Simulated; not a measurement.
# DyBi2O4Cl, PBE +U: a self-consistent calculation at fixed positions

Program: an electronic-structure code (development build), plane waves with its own PAW datasets. The cell is a known structure type with other elements put in, at an estimated volume. It was generated, and needn't be a real material.

## Input

Lengths are in Å, energies in eV and positions fractional. Keys for the starting density, mixing and convergence are left out.

```yaml
crystal:
  lattice:
    - [3.86523438, 0.0, 0.0]
    - [0.0, 3.86523438, 0.0]
    - [0.0, 0.0, 8.8898706]
  atoms:
    - { symbol: Dy, position: [0.0, 0.0, 0.0] }
    - { symbol: Bi, position: [0.5, 0.5, 0.7155] }
    - { symbol: Bi, position: [0.5, 0.5, 0.2845] }
    - { symbol: O, position: [0.5, 0.0, 0.836] }
    - { symbol: O, position: [0.0, 0.5, 0.836] }
    - { symbol: O, position: [0.5, 0.0, 0.164] }
    - { symbol: O, position: [0.0, 0.5, 0.164] }
    - { symbol: Cl, position: [0.0, 0.0, 0.5] }
kpoints:
  mp_grid: { grid: [5, 5, 2], shift: [0.0, 0.0, 0.5] }
magnetization:
  spin_polarized: true
scf:
  occupations: { method: fermi_dirac }
hamiltonian:
  pseudopotentials: { kind: paw }
  xc: pbe
  hubbard:
    projectors: all-electron-ortho-atomic
    sites: [{ species: Dy, l: f, u_eff: 6.83 }]
basis:
  ecutwfc: 420
```

## Result

- Free energy: -38752.9559 eV per cell, -4844.1195 eV per atom (its zero depends on the PAW datasets)
- Energy extrapolated to zero smearing: -38752.9558 eV per cell
- Valence electrons: 81
- k-points at the start of the run: 25 (the crystal's symmetry wasn't imposed)
- Spin: collinear
- Total spin moment of the cell: about 5.0 μB

Electrons near each atom are the smooth valence density's integral over a sphere (radii in Å: Dy 1.40, Bi 1.40, O 0.95, Cl 1.28). The spheres may overlap, only waves up to 11 Å⁻¹ are summed, and the values aren't ionic charges. The spin moments are the program's own, from other spheres that don't overlap.

| Atom | Electrons | Spin moment, μB |
|---|---|---|
| Dy 1 | 17.70 | 4.95 |
| Bi 2 | 12.78 | 0.00 |
| Bi 3 | 12.78 | 0.00 |
| O 4 | 5.71 | -0.01 |
| O 5 | 5.71 | -0.01 |
| O 6 | 5.71 | -0.01 |
| O 7 | 5.71 | -0.01 |
| Cl 8 | 6.20 | 0.00 |

Eigenvalues of the Hubbard occupation matrices (spin up; spin down):

- Dy 1 4f: 1.00 1.00 1.00 1.00 1.00 1.00 1.00; 0.00 0.00 0.01 0.01 0.02 1.00 1.00

Long-wave Fourier components of the smooth valence density, as its integral over the cell times exp(-iG·r), in electrons:

| h k l | d, Å | Re | Im |
|---|---|---|---|
| 0 0 1 | 8.890 | 18.2 | 0.00 |
| 0 0 2 | 4.445 | -8.74 | 0.00 |
| 0 1 0 | 3.865 | -0.13 | 0.00 |
| 1 0 0 | 3.865 | -0.13 | 0.00 |
| 0 1 1 | 3.545 | 13.7 | 0.00 |
| 0 1 -1 | 3.545 | 13.7 | 0.00 |
| 1 0 1 | 3.545 | 13.7 | 0.00 |
| 1 0 -1 | 3.545 | 13.7 | 0.00 |
| 0 0 3 | 2.963 | 0.40 | 0.00 |
| 0 1 2 | 2.917 | 29.4 | 0.00 |
| 0 1 -2 | 2.917 | 29.4 | 0.00 |
| 1 0 2 | 2.917 | 29.4 | 0.00 |
| 1 0 -2 | 2.917 | 29.4 | 0.00 |
| 1 1 0 | 2.733 | 11.8 | 0.00 |

This state isn't known to be the ground state. An open f shell has many self-consistent states, and a run often ends in a higher one.
